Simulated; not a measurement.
# O4F4In4, PBE with spin-orbit coupling: a self-consistent calculation at fixed positions

Program: an electronic-structure code (development build), plane waves with its own PAW datasets. The cell matches entry 2107211 of the Crystallography Open Database, at 1.022 times its volume per atom.

## Input

Lengths are in Å, energies in eV and positions fractional. Keys for the starting density, mixing and convergence are left out.

```yaml
crystal:
  lattice:
    - [-4.207892, 0.0, 3.544681]
    - [4.207892, 0.0, 3.544681]
    - [0.0, 5.129439, 3.544681]
  atoms:
    - { symbol: O, position: [0.7382, 0.9882, 0.5236] }
    - { symbol: O, position: [0.0118, 0.2618, 0.9764] }
    - { symbol: O, position: [0.2618, 0.0118, 0.4764] }
    - { symbol: O, position: [0.9882, 0.7382, 0.0236] }
    - { symbol: F, position: [0.5, 0.5, 0.0] }
    - { symbol: F, position: [0.0, 0.5, 0.5] }
    - { symbol: F, position: [0.5, 0.5, 0.5] }
    - { symbol: F, position: [0.5, 0.0, 0.0] }
    - { symbol: In, position: [0.6742, 0.3258, 0.25] }
    - { symbol: In, position: [0.0758, 0.9242, 0.25] }
    - { symbol: In, position: [0.3258, 0.6742, 0.75] }
    - { symbol: In, position: [0.9242, 0.0758, 0.75] }
kpoints:
  mp_grid: { grid: [4, 4, 4], shift: [0.5, 0.5, 0.0] }
magnetization:
  noncollinear: true
  spin_orbit: true
scf:
  occupations: { method: fermi_dirac, width: 0.0296 }
hamiltonian:
  pseudopotentials: { kind: paw_fr }
  xc: pbe
total_charge: -2
basis:
  ecutwfc: 420
```

## Result

- Free energy: -27882.5920 eV per cell, -2323.5493 eV per atom (its zero depends on the PAW datasets)
- Energy extrapolated to zero smearing: -27882.5874 eV per cell
- Valence electrons: 106
- k-points at the start of the run: 15
- Spin: spinor wavefunctions, with every site's spin moment under 0.01 μB

Electrons near each atom are the smooth valence density's integral over a sphere (radii in Å: O 0.95, F 0.96, In 1.40). The spheres may overlap, only waves up to 11 Å⁻¹ are summed, and the values aren't ionic charges.

| Atom | Electrons |
|---|---|
| O 1 | 5.75 |
| O 2 | 5.75 |
| O 3 | 5.75 |
| O 4 | 5.75 |
| F 5 | 6.77 |
| F 6 | 6.77 |
| F 7 | 6.77 |
| F 8 | 6.77 |
| In 9 | 11.77 |
| In 10 | 11.77 |
| In 11 | 11.77 |
| In 12 | 11.77 |

Long-wave Fourier components of the smooth valence density, as its integral over the cell times exp(-iG·r), in electrons:

| h k l | d, Å | Re | Im |
|---|---|---|---|
| 0 1 0 | 4.794 | 5.93 | 0.00 |
| 0 1 1 | 4.794 | -5.93 | 0.00 |
| 1 0 0 | 4.794 | 5.93 | 0.00 |
| 1 0 1 | 4.794 | 5.93 | 0.00 |
| 1 -1 1 | 3.253 | -28.9 | 0.00 |
| 1 -1 -1 | 3.253 | 28.9 | 0.00 |
| 1 1 0 | 2.916 | 26.8 | 0.00 |
| 1 1 2 | 2.916 | -26.8 | 0.00 |
| 0 1 2 | 2.892 | -6.45 | 0.00 |
| 0 1 -1 | 2.892 | 6.45 | 0.00 |
| 1 0 2 | 2.892 | -6.45 | 0.00 |
| 1 0 -1 | 2.892 | -6.45 | 0.00 |
| 0 2 1 | 2.711 | 5.47 | 0.00 |
| 2 0 1 | 2.711 | -5.47 | 0.00 |

This state isn't known to be the ground state.
